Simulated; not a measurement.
# LaSc5Sb2Fe, r2SCAN: a self-consistent calculation at fixed positions

Program: an electronic-structure code (development build), plane waves with its own PAW datasets. The cell is a crystal's, with a point defect. It was generated, and needn't be a real material.

## Input

Lengths are in Å, energies in eV and positions fractional. Keys for the starting density, mixing and convergence are left out.

```yaml
crystal:
  lattice:
    - [3.950743, 6.903406, 0.098148]
    - [-3.969677, 6.914337, 0.16642]
    - [-0.035427, 0.079263, 3.913043]
  atoms:
    - { symbol: La, position: [0.248077, 0.715488, 0.993122] }
    - { symbol: Sc, position: [0.781615, 0.003584, 0.027102] }
    - { symbol: Sc, position: [0.992021, 0.259828, 0.004398] }
    - { symbol: Sb, position: [0.339763, 0.342542, 0.96685] }
    - { symbol: Sb, position: [0.632825, 0.685029, 0.994418] }
    - { symbol: Sc, position: [0.593681, 0.417249, 0.501559] }
    - { symbol: Sc, position: [0.368069, 0.022062, 0.502554] }
    - { symbol: Sc, position: [0.973562, 0.625163, 0.514493] }
    - { symbol: Fe, position: [0.015177, 0.975261, 0.463645] }
kpoints:
  mp_grid: { grid: [3, 3, 5], shift: [0.0, 0.0, 0.0] }
magnetization:
  spin_polarized: false
scf:
  occupations: { method: fermi_dirac }
  lower_state_search: "off"
hamiltonian:
  pseudopotentials: { kind: paw }
  xc: r2scan
basis:
  ecutwfc: 500
```

## Result

- Free energy: -34454.0300 eV per cell, -3828.2256 eV per atom (its zero depends on the PAW datasets)
- Energy extrapolated to zero smearing: -34453.8724 eV per cell
- Valence electrons: 112
- k-points at the start of the run: 23
- Spin: not polarised

Electrons near each atom are the smooth valence density's integral over a sphere (radii in Å: La 1.40, Sc 1.40, Sb 1.40, Fe 1.40). The spheres may overlap, only waves up to 11 Å⁻¹ are summed, and the values aren't ionic charges.

| Atom | Electrons |
|---|---|
| La 1 | 8.59 |
| Sc 2 | 9.52 |
| Sc 3 | 9.39 |
| Sb 4 | 13.38 |
| Sb 5 | 13.31 |
| Sc 6 | 9.45 |
| Sc 7 | 9.35 |
| Sc 8 | 9.40 |
| Fe 9 | 15.71 |

Long-wave Fourier components of the smooth valence density, as its integral over the cell times exp(-iG·r), in electrons:

| h k l | d, Å | Re | Im |
|---|---|---|---|
| 1 1 0 | 6.905 | 9.00 | 1.50 |
| 0 1 0 | 6.877 | 3.73 | 2.94 |
| 1 0 0 | 6.863 | 5.49 | -1.88 |
| 1 2 0 | 3.984 | 13.8 | -0.58 |
| 2 1 0 | 3.976 | 16.4 | 6.78 |
| 1 -1 0 | 3.960 | 23.3 | -2.58 |
| 0 0 1 | 3.910 | 6.65 | -0.74 |
| 1 1 1 | 3.462 | -10.5 | -3.57 |
| 2 2 0 | 3.452 | 0.76 | 6.21 |
| 0 1 1 | 3.451 | -10.8 | -9.28 |
| 0 2 0 | 3.438 | 6.75 | 1.26 |
| 2 0 0 | 3.432 | 11.1 | 2.88 |
| 1 0 1 | 3.404 | -9.31 | -1.61 |
| 1 0 -1 | 3.391 | -14.3 | 6.57 |

This state isn't known to be the ground state.
